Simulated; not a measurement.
# Rb4Ga2P4, PBE: a self-consistent calculation at fixed positions

Program: an electronic-structure code (development build), plane waves with its own PAW datasets. The cell is a known structure type with other elements put in, at an estimated volume. It was generated, and needn't be a real material.

## Input

Lengths are in Å, energies in eV and positions fractional. Keys for the starting density, mixing and convergence are left out.

```yaml
crystal:
  lattice:
    - [0.0, 0.0, 6.805709]
    - [6.849825, -3.653828, 3.402854]
    - [6.849825, 3.653828, -3.402854]
  atoms:
    - { symbol: Rb, position: [0.3417, 0.0125, 0.6959] }
    - { symbol: Rb, position: [0.6583, 0.9875, 0.3041] }
    - { symbol: Rb, position: [0.1583, 0.6959, 0.0125] }
    - { symbol: Rb, position: [0.8417, 0.3041, 0.9875] }
    - { symbol: Ga, position: [0.25, 0.5, 0.5] }
    - { symbol: Ga, position: [0.75, 0.5, 0.5] }
    - { symbol: P, position: [0.3189, 0.7838, 0.4216] }
    - { symbol: P, position: [0.6811, 0.2162, 0.5784] }
    - { symbol: P, position: [0.1811, 0.4216, 0.7838] }
    - { symbol: P, position: [0.8189, 0.5784, 0.2162] }
kpoints:
  mp_grid: { grid: [4, 3, 3], shift: [0.5, 0.0, 0.0] }
magnetization:
  spin_polarized: false
scf:
  occupations: { method: fermi_dirac, width: 0.1415 }
  lower_state_search: "off"
hamiltonian:
  pseudopotentials: { kind: paw }
  xc: pbe
basis:
  ecutwfc: 420
```

## Result

- Free energy: -23661.0292 eV per cell, -2366.1029 eV per atom (its zero depends on the PAW datasets)
- Energy extrapolated to zero smearing: -23660.7666 eV per cell
- Valence electrons: 82
- k-points at the start of the run: 12
- Spin: not polarised

Electrons near each atom are the smooth valence density's integral over a sphere (radii in Å: Rb 1.40, Ga 1.40, P 1.39). The spheres may overlap, only waves up to 11 Å⁻¹ are summed, and the values aren't ionic charges.

| Atom | Electrons |
|---|---|
| Rb 1 | 7.46 |
| Rb 2 | 7.46 |
| Rb 3 | 7.46 |
| Rb 4 | 7.46 |
| Ga 5 | 11.89 |
| Ga 6 | 11.89 |
| P 7 | 4.26 |
| P 8 | 4.26 |
| P 9 | 4.26 |
| P 10 | 4.26 |

Long-wave Fourier components of the smooth valence density, as its integral over the cell times exp(-iG·r), in electrons:

| h k l | d, Å | Re | Im |
|---|---|---|---|
| 0 1 1 | 6.850 | 20.9 | 0.00 |
| 0 0 1 | 6.448 | -19.5 | 0.00 |
| 0 1 0 | 6.448 | -19.5 | 0.00 |
| 1 0 -2 | 4.028 | 7.86 | 0.00 |
| 1 1 1 | 4.028 | 7.86 | 0.00 |
| 1 2 0 | 4.028 | -7.86 | 0.00 |
| 1 -1 -1 | 4.028 | -7.86 | 0.00 |
| 0 1 2 | 3.873 | -29.4 | 0.00 |
| 0 2 1 | 3.873 | -29.4 | 0.00 |
| 0 1 -1 | 3.654 | 4.72 | 0.00 |
| 0 2 2 | 3.425 | -5.31 | 0.00 |
| 2 1 -1 | 3.403 | 9.45 | 0.00 |
| 0 0 2 | 3.224 | 19.0 | 0.00 |
| 0 2 0 | 3.224 | 19.0 | 0.00 |

This state isn't known to be the ground state.
